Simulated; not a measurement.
# I2La2, HSE06 with spin-orbit coupling: a self-consistent calculation at fixed positions

Program: an electronic-structure code (development build), plane waves with its own PAW datasets. The cell matches entry 4343902 of the Crystallography Open Database, at 0.997 times its volume per atom.

## Input

Lengths are in Å, energies in eV and positions fractional. Keys for the starting density, mixing and convergence are left out.

```yaml
crystal:
  lattice:
    - [3.925742, 0.0, 0.0]
    - [-1.962871, 3.399795, 0.0]
    - [0.0, 0.0, 9.703451]
  atoms:
    - { symbol: I, position: [0.3333, 0.6667, 0.25] }
    - { symbol: I, position: [0.6666, 0.3333, 0.75] }
    - { symbol: La, position: [0.0, 0.0, 0.0] }
    - { symbol: La, position: [0.0, 0.0, 0.5] }
kpoints:
  mp_grid: { grid: [3, 3, 1], shift: [0, 0, 0] }
magnetization:
  noncollinear: true
  spin_orbit: true
scf:
  occupations: { method: gaussian, width: 0.2465 }
hamiltonian:
  pseudopotentials: { kind: paw_fr }
  xc: hse06
basis:
  ecutwfc: 420
```

## Result

The hybrid ran on the mesh above. Its free energy and density were then corrected to a 5×5×2 mesh, by adding the change that a PBE run showed between the two meshes.

- Free energy: -27541.7207 eV per cell, -6885.4302 eV per atom (its zero depends on the PAW datasets)
- Valence electrons: 56
- k-points at the start of the run: 4
- Spin: spinor wavefunctions, with every site's spin moment under 0.01 μB

Electrons near each atom are the smooth valence density's integral over a sphere (radii in Å: I 1.40, La 1.40). The spheres may overlap, only waves up to 11 Å⁻¹ are summed, and the values aren't ionic charges.

| Atom | Electrons |
|---|---|
| I 1 | 15.18 |
| I 2 | 15.18 |
| La 3 | 8.21 |
| La 4 | 8.21 |

Long-wave Fourier components of the smooth valence density, as its integral over the cell times exp(-iG·r), in electrons:

| h k l | d, Å | Re | Im |
|---|---|---|---|
| 0 0 2 | 4.852 | -12.9 | 0.00 |
| 0 1 0 | 3.400 | -1.69 | 0.00 |
| 1 0 0 | 3.400 | -1.69 | 0.00 |
| 1 -1 0 | 3.400 | -1.69 | 0.00 |
| 0 1 1 | 3.209 | 18.4 | 0.00 |
| 0 1 -1 | 3.209 | -18.4 | 0.00 |
| 1 0 1 | 3.209 | -18.4 | -0.01 |
| 1 0 -1 | 3.209 | 18.4 | 0.01 |
| 1 -1 1 | 3.209 | 18.4 | 0.01 |
| 1 -1 -1 | 3.209 | -18.4 | -0.01 |
| 0 1 2 | 2.784 | 16.2 | 0.00 |
| 0 1 -2 | 2.784 | 16.2 | 0.00 |
| 1 0 2 | 2.784 | 16.3 | 0.00 |
| 1 0 -2 | 2.784 | 16.3 | 0.00 |

This state isn't known to be the ground state.
